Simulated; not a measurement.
# Li2Hg2, PBE with spin-orbit coupling: a self-consistent calculation at fixed positions

Program: an electronic-structure code (development build), plane waves with its own PAW datasets. The cell is strained, with displaced atoms. It was generated, and needn't be a real material.

## Input

Lengths are in Å, energies in eV and positions fractional. Keys for the starting density, mixing and convergence are left out.

```yaml
crystal:
  lattice:
    - [6.711444, 0.009528, 0.029125]
    - [0.004764, 3.399553, 0.012868]
    - [0.014562, 0.012868, 3.367279]
  atoms:
    - { symbol: Li, position: [0.250967, 0.571291, 0.453899] }
    - { symbol: Li, position: [0.748497, 0.535364, 0.508299] }
    - { symbol: Hg, position: [0.014385, 0.102193, 0.034004] }
    - { symbol: Hg, position: [0.471273, 0.945044, 0.047214] }
kpoints:
  mp_grid: { grid: [3, 5, 5], shift: [0.0, 0.0, 0.0] }
magnetization:
  noncollinear: true
  spin_orbit: true
scf:
  occupations: { method: fermi_dirac }
hamiltonian:
  pseudopotentials: { kind: paw_fr }
  xc: pbe
basis:
  ecutwfc: 420
```

## Result

- Free energy: -28118.7730 eV per cell, -7029.6933 eV per atom (its zero depends on the PAW datasets)
- Energy extrapolated to zero smearing: -28118.7475 eV per cell
- Valence electrons: 46
- k-points at the start of the run: 38
- Spin: spinor wavefunctions, with every site's spin moment under 0.01 μB

Electrons near each atom are the smooth valence density's integral over a sphere (radii in Å: Li 1.40, Hg 1.40). The spheres may overlap, only waves up to 11 Å⁻¹ are summed, and the values aren't ionic charges.

| Atom | Electrons |
|---|---|
| Li 1 | 2.93 |
| Li 2 | 2.59 |
| Hg 3 | 18.58 |
| Hg 4 | 18.60 |

Long-wave Fourier components of the smooth valence density, as its integral over the cell times exp(-iG·r), in electrons:

| h k l | d, Å | Re | Im |
|---|---|---|---|
| 1 0 0 | 6.711 | 0.18 | -4.88 |
| 0 1 0 | 3.400 | 20.2 | -2.26 |
| 0 0 1 | 3.367 | 22.5 | -7.39 |
| 2 0 0 | 3.356 | 22.2 | 2.37 |
| 1 1 0 | 3.036 | -1.09 | -14.9 |
| 1 -1 0 | 3.029 | -2.08 | 8.59 |
| 1 0 1 | 3.020 | -1.09 | -2.34 |
| 1 0 -1 | 2.999 | 1.97 | -4.26 |
| 0 1 1 | 2.401 | 19.6 | -7.72 |
| 2 1 0 | 2.391 | 17.3 | -1.87 |
| 2 0 1 | 2.387 | 22.1 | -2.77 |
| 2 -1 0 | 2.385 | 21.7 | 5.61 |
| 0 1 -1 | 2.383 | 19.6 | 0.47 |
| 2 0 -1 | 2.367 | 20.6 | 5.93 |

This state isn't known to be the ground state.
